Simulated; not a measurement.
# MnCl2, a composed functional: a self-consistent calculation at fixed positions

Program: an electronic-structure code (development build), plane waves with its own PAW datasets. The cell is a known structure type with other elements put in, then strained and with its atoms displaced. It was generated, and needn't be a real material.

## Input

Lengths are in Å, energies in eV and positions fractional. Keys for the starting density, mixing and convergence are left out.

```yaml
crystal:
  lattice:
    - [3.759464, -0.011731, 0.011875]
    - [-1.889891, 3.288948, -0.015975]
    - [0.025686, -2.207179, 6.110954]
  atoms:
    - { symbol: Mn, position: [0.036863, 0.030484, 0.989637], spin: 4.5 }
    - { symbol: Cl, position: [0.330065, 0.496966, 0.757418] }
    - { symbol: Cl, position: [0.74855, 0.484993, 0.242252] }
kpoints:
  mp_grid: { grid: [3, 4, 2], shift: [0, 0, 0] }
magnetization:
  spin_polarized: true
scf:
  occupations: { method: fermi_dirac, width: 0.0636 }
hamiltonian:
  pseudopotentials: { kind: paw }
  xc: { exchange: pbesol, correlation: pbesol, exx: { coeff: 0.381 } }
basis:
  ecutwfc: 420
```

## Result

The hybrid ran on the mesh above. Its free energy and density were then corrected to a 6×6×3 mesh, by adding the change that a PBEsol run showed between the two meshes.

- Free energy: -6026.8380 eV per cell, -2008.9460 eV per atom (its zero depends on the PAW datasets)
- Valence electrons: 29
- k-points at the start of the run: 14
- Spin: collinear
- Total spin moment of the cell: about 5.0 μB

Electrons near each atom are the smooth valence density's integral over a sphere (radii in Å: Mn 1.40, Cl 1.28). The spheres may overlap, only waves up to 11 Å⁻¹ are summed, and the values aren't ionic charges. The spin moments are the program's own, from other spheres that don't overlap.

| Atom | Electrons | Spin moment, μB |
|---|---|---|
| Mn 1 | 13.69 | 4.54 |
| Cl 2 | 6.25 | 0.06 |
| Cl 3 | 6.22 | 0.06 |

Long-wave Fourier components of the smooth valence density, as the integral over the cell of the density times exp(-iG·r), in electrons:

| h k l | d, Å | Re | Im |
|---|---|---|---|
| 0 0 1 | 6.104 | 13.8 | 0.83 |
| 0 1 -1 | 3.235 | 10.2 | -2.72 |
| 1 -1 0 | 3.216 | 12.2 | -0.92 |
| 1 0 0 | 3.205 | 8.40 | -1.95 |
| 1 -1 1 | 3.089 | 3.72 | 2.39 |
| 0 1 0 | 3.084 | 2.93 | -2.43 |
| 1 0 -1 | 3.064 | 3.03 | -1.29 |
| 0 0 2 | 3.052 | 3.17 | 1.35 |
| 0 1 -2 | 2.676 | 14.9 | -2.73 |
| 1 0 1 | 2.655 | 14.7 | -2.91 |
| 1 -1 -1 | 2.651 | 14.9 | -2.71 |
| 1 -1 2 | 2.450 | 7.45 | 1.32 |
| 0 1 1 | 2.437 | 8.40 | -1.19 |
| 1 0 -2 | 2.430 | 9.05 | -3.34 |

This state isn't known to be the ground state. The atoms' spin moments are those before the correction to the finer mesh.
